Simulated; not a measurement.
# SNiK6Sr2, a composed functional: a self-consistent calculation at fixed positions

Program: an electronic-structure code (development build), plane waves with its own PAW datasets. The cell is a known structure type with other elements put in, then strained and with its atoms displaced. It was generated, and needn't be a real material.

## Input

Lengths are in Å, energies in eV and positions fractional. Keys for the starting density, mixing and convergence are left out.

```yaml
crystal:
  lattice:
    - [-0.001064, 7.647633, -0.00187]
    - [7.649071, -0.001064, 0.001197]
    - [3.823149, 3.82462, -5.459538]
  atoms:
    - { symbol: S, position: [0.513498, 0.492529, 0.014604] }
    - { symbol: Ni, position: [0.99582, 0.988286, 0.003006] }
    - { symbol: K, position: [0.219558, 0.282829, 0.01135] }
    - { symbol: K, position: [0.296228, 0.772485, 0.004132] }
    - { symbol: K, position: [0.773219, 0.709831, 0.997997] }
    - { symbol: K, position: [0.719675, 0.23055, 0.996232] }
    - { symbol: K, position: [0.248677, 0.242525, 0.493842] }
    - { symbol: K, position: [0.725477, 0.721713, 0.527949] }
    - { symbol: Sr, position: [0.742227, 0.245102, 0.50774] }
    - { symbol: Sr, position: [0.248704, 0.763124, 0.486238] }
kpoints:
  mp_grid: { grid: [2, 2, 2], shift: [0, 0, 0] }
magnetization:
  spin_polarized: false
scf:
  occupations: { method: fermi_dirac }
hamiltonian:
  pseudopotentials: { kind: paw }
  xc:
    exchange: pbe
    correlation: pbe
    exx: { coeff: 0.413, omega: 0.304 }
basis:
  ecutwfc: 420
```

## Result

The hybrid ran on the mesh above. Its free energy and density were then corrected to a 3×3×4 mesh, by adding the change that a PBE run showed between the two meshes.

- Free energy: -23065.4057 eV per cell, -2306.5406 eV per atom (its zero depends on the PAW datasets)
- Valence electrons: 98
- k-points at the start of the run: 8
- Spin: not polarised

Electrons near each atom are the smooth valence density's integral over a sphere (radii in Å: S 1.32, Ni 1.38, K 1.40, Sr 1.40). The spheres may overlap, only waves up to 11 Å⁻¹ are summed, and the values aren't ionic charges.

| Atom | Electrons |
|---|---|
| S 1 | 5.62 |
| Ni 2 | 17.47 |
| K 3 | 7.94 |
| K 4 | 7.96 |
| K 5 | 8.03 |
| K 6 | 8.01 |
| K 7 | 8.00 |
| K 8 | 7.98 |
| Sr 9 | 7.96 |
| Sr 10 | 7.96 |

Long-wave Fourier components of the smooth valence density, as its integral over the cell times exp(-iG·r), in electrons:

| h k l | d, Å | Re | Im |
|---|---|---|---|
| 0 1 0 | 6.266 | 10.2 | 0.79 |
| 1 0 1 | 6.265 | 8.56 | 1.19 |
| 0 1 1 | 6.264 | 9.62 | 1.14 |
| 1 0 0 | 6.263 | 9.33 | 1.03 |
| 0 0 1 | 5.459 | 21.5 | -0.50 |
| 1 -1 0 | 5.409 | 20.4 | -2.10 |
| 1 1 1 | 5.407 | 20.2 | 1.14 |
| 1 -1 1 | 3.843 | 17.9 | 0.26 |
| 1 1 2 | 3.842 | 17.6 | -0.65 |
| 1 1 0 | 3.842 | 18.1 | -2.06 |
| 1 -1 -1 | 3.841 | 17.6 | 0.13 |
| 0 2 1 | 3.825 | 20.2 | 3.48 |
| 2 0 1 | 3.824 | 20.4 | 2.32 |
| 1 0 2 | 3.287 | 11.6 | 0.85 |

This state isn't known to be the ground state.
